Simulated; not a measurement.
# Cu2O4Cs2Ni, r2SCAN: a self-consistent calculation at fixed positions

Program: an electronic-structure code (development build), plane waves with its own PAW datasets. The cell is a crystal's, with a point defect. It was generated, and needn't be a real material.

## Input

Lengths are in Å, energies in eV and positions fractional. Keys for the starting density, mixing and convergence are left out.

```yaml
crystal:
  lattice:
    - [5.318769, 0.072401, -0.024633]
    - [2.574848, -6.426522, -0.091914]
    - [0.025624, -0.070913, -5.5446]
  atoms:
    - { symbol: Cu, position: [0.957778, 0.02432, 0.759869] }
    - { symbol: Cu, position: [0.978119, 0.006223, 0.285969] }
    - { symbol: O, position: [0.064877, 0.815823, 0.024367] }
    - { symbol: O, position: [0.906692, 0.195766, 0.481124] }
    - { symbol: O, position: [0.881184, 0.208712, 0.004523] }
    - { symbol: O, position: [0.110885, 0.77931, 0.518451] }
    - { symbol: Cs, position: [0.310522, 0.381188, 0.768811] }
    - { symbol: Cs, position: [0.63953, 0.662909, 0.258681] }
    - { symbol: Ni, position: [0.276432, 0.159882, 0.231476] }
kpoints:
  mp_grid: { grid: [4, 3, 3], shift: [0.5, 0.5, 0.0] }
magnetization:
  spin_polarized: false
scf:
  occupations: { method: fermi_dirac }
  lower_state_search: "off"
hamiltonian:
  pseudopotentials: { kind: paw }
  xc: r2scan
basis:
  ecutwfc: 500
```

## Result

- Free energy: -32747.4128 eV per cell, -3638.6014 eV per atom (its zero depends on the PAW datasets)
- Energy extrapolated to zero smearing: -32747.2979 eV per cell
- Valence electrons: 98
- k-points at the start of the run: 18
- Spin: not polarised

Electrons near each atom are the smooth valence density's integral over a sphere (radii in Å: Cu 1.40, O 0.95, Cs 1.40, Ni 1.38). The spheres may overlap, only waves up to 11 Å⁻¹ are summed, and the values aren't ionic charges.

| Atom | Electrons |
|---|---|
| Cu 1 | 19.19 |
| Cu 2 | 19.96 |
| O 3 | 5.55 |
| O 4 | 5.74 |
| O 5 | 5.58 |
| O 6 | 5.53 |
| Cs 7 | 6.68 |
| Cs 8 | 6.67 |
| Ni 9 | 17.19 |

Long-wave Fourier components of the smooth valence density, as its integral over the cell times exp(-iG·r), in electrons:

| h k l | d, Å | Re | Im |
|---|---|---|---|
| 0 1 0 | 6.459 | 42.2 | -16.2 |
| 0 0 1 | 5.543 | -0.46 | -17.0 |
| 1 0 0 | 4.964 | 42.6 | -9.01 |
| 1 1 0 | 4.871 | 32.2 | -1.78 |
| 0 1 1 | 4.260 | -5.21 | -12.2 |
| 0 1 -1 | 4.155 | 2.91 | 6.70 |
| 1 0 -1 | 3.699 | 6.30 | -3.38 |
| 1 0 1 | 3.697 | -11.5 | 2.05 |
| 1 1 1 | 3.693 | -18.4 | 13.4 |
| 1 1 -1 | 3.626 | 9.90 | -12.7 |
| 1 -1 0 | 3.391 | 40.5 | 1.16 |
| 1 2 0 | 3.303 | 18.1 | 7.07 |
| 0 2 0 | 3.230 | 6.16 | -18.1 |
| 1 -1 -1 | 2.911 | 12.9 | 8.90 |

This state isn't known to be the ground state.
